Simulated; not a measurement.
# K2Al2Si2O8, r2SCAN: a self-consistent calculation at fixed positions

Program: an electronic-structure code (development build), plane waves with its own PAW datasets. The cell matches entry 9002252 of the Crystallography Open Database, at 0.974 times its volume per atom.

## Input

Lengths are in Å, energies in eV and positions fractional. Keys for the starting density, mixing and convergence are left out.

```yaml
crystal:
  lattice:
    - [5.118247, 0.0, 0.0]
    - [-2.559123, 4.432532, 0.0]
    - [0.0, 0.0, 8.631037]
  atoms:
    - { symbol: K, position: [0.0, 0.0, 0.25] }
    - { symbol: K, position: [0.0, 0.0, 0.75] }
    - { symbol: Al, position: [0.33333, 0.66667, 0.061] }
    - { symbol: Al, position: [0.66666, 0.33333, 0.561] }
    - { symbol: Si, position: [0.33333, 0.66667, 0.443] }
    - { symbol: Si, position: [0.66666, 0.33333, 0.943] }
    - { symbol: O, position: [0.33333, 0.66667, 0.241] }
    - { symbol: O, position: [0.66666, 0.33333, 0.741] }
    - { symbol: O, position: [0.6027, 0.0119, 0.997] }
    - { symbol: O, position: [0.5908, 0.6027, 0.497] }
    - { symbol: O, position: [0.9881, 0.5908, 0.997] }
    - { symbol: O, position: [0.3973, 0.9881, 0.497] }
    - { symbol: O, position: [0.4092, 0.3973, 0.997] }
    - { symbol: O, position: [0.0119, 0.4092, 0.497] }
kpoints:
  mp_grid: { grid: [4, 4, 2], shift: [0.0, 0.0, 0.5] }
magnetization:
  spin_polarized: false
scf:
  occupations: { method: fermi_dirac }
  lower_state_search: "off"
hamiltonian:
  pseudopotentials: { kind: paw }
  xc: r2scan
basis:
  ecutwfc: 500
```

## Result

- Free energy: -10012.4583 eV per cell, -715.1756 eV per atom (its zero depends on the PAW datasets)
- Energy extrapolated to zero smearing: -10012.4583 eV per cell
- Valence electrons: 80
- k-points at the start of the run: 4
- Spin: not polarised

Electrons near each atom are the smooth valence density's integral over a sphere (radii in Å: K 1.40, Al 1.40, Si 1.40, O 0.95). The spheres may overlap, only waves up to 11 Å⁻¹ are summed, and the values aren't ionic charges.

| Atom | Electrons |
|---|---|
| K 1 | 7.83 |
| K 2 | 7.83 |
| Al 3 | 5.87 |
| Al 4 | 5.87 |
| Si 5 | 7.50 |
| Si 6 | 7.50 |
| O 7 | 5.98 |
| O 8 | 5.98 |
| O 9 | 6.00 |
| O 10 | 6.00 |
| O 11 | 6.00 |
| O 12 | 6.00 |
| O 13 | 6.00 |
| O 14 | 6.00 |

Long-wave Fourier components of the smooth valence density, as its integral over the cell times exp(-iG·r), in electrons:

| h k l | d, Å | Re | Im |
|---|---|---|---|
| 0 1 0 | 4.433 | -2.42 | 0.00 |
| 1 0 0 | 4.433 | -2.42 | 0.00 |
| 1 -1 0 | 4.433 | -2.42 | 0.00 |
| 0 0 2 | 4.316 | 13.1 | 0.76 |
| 0 1 1 | 3.943 | 10.8 | -1.94 |
| 0 1 -1 | 3.943 | -10.8 | -1.94 |
| 1 0 1 | 3.943 | -10.8 | 1.94 |
| 1 0 -1 | 3.943 | 10.8 | 1.94 |
| 1 -1 1 | 3.943 | 10.8 | -1.94 |
| 1 -1 -1 | 3.943 | -10.8 | -1.94 |
| 0 1 2 | 3.092 | -12.8 | 0.06 |
| 0 1 -2 | 3.092 | -12.8 | -0.06 |
| 1 0 2 | 3.092 | -12.8 | 0.06 |
| 1 0 -2 | 3.092 | -12.8 | -0.06 |

This state isn't known to be the ground state.
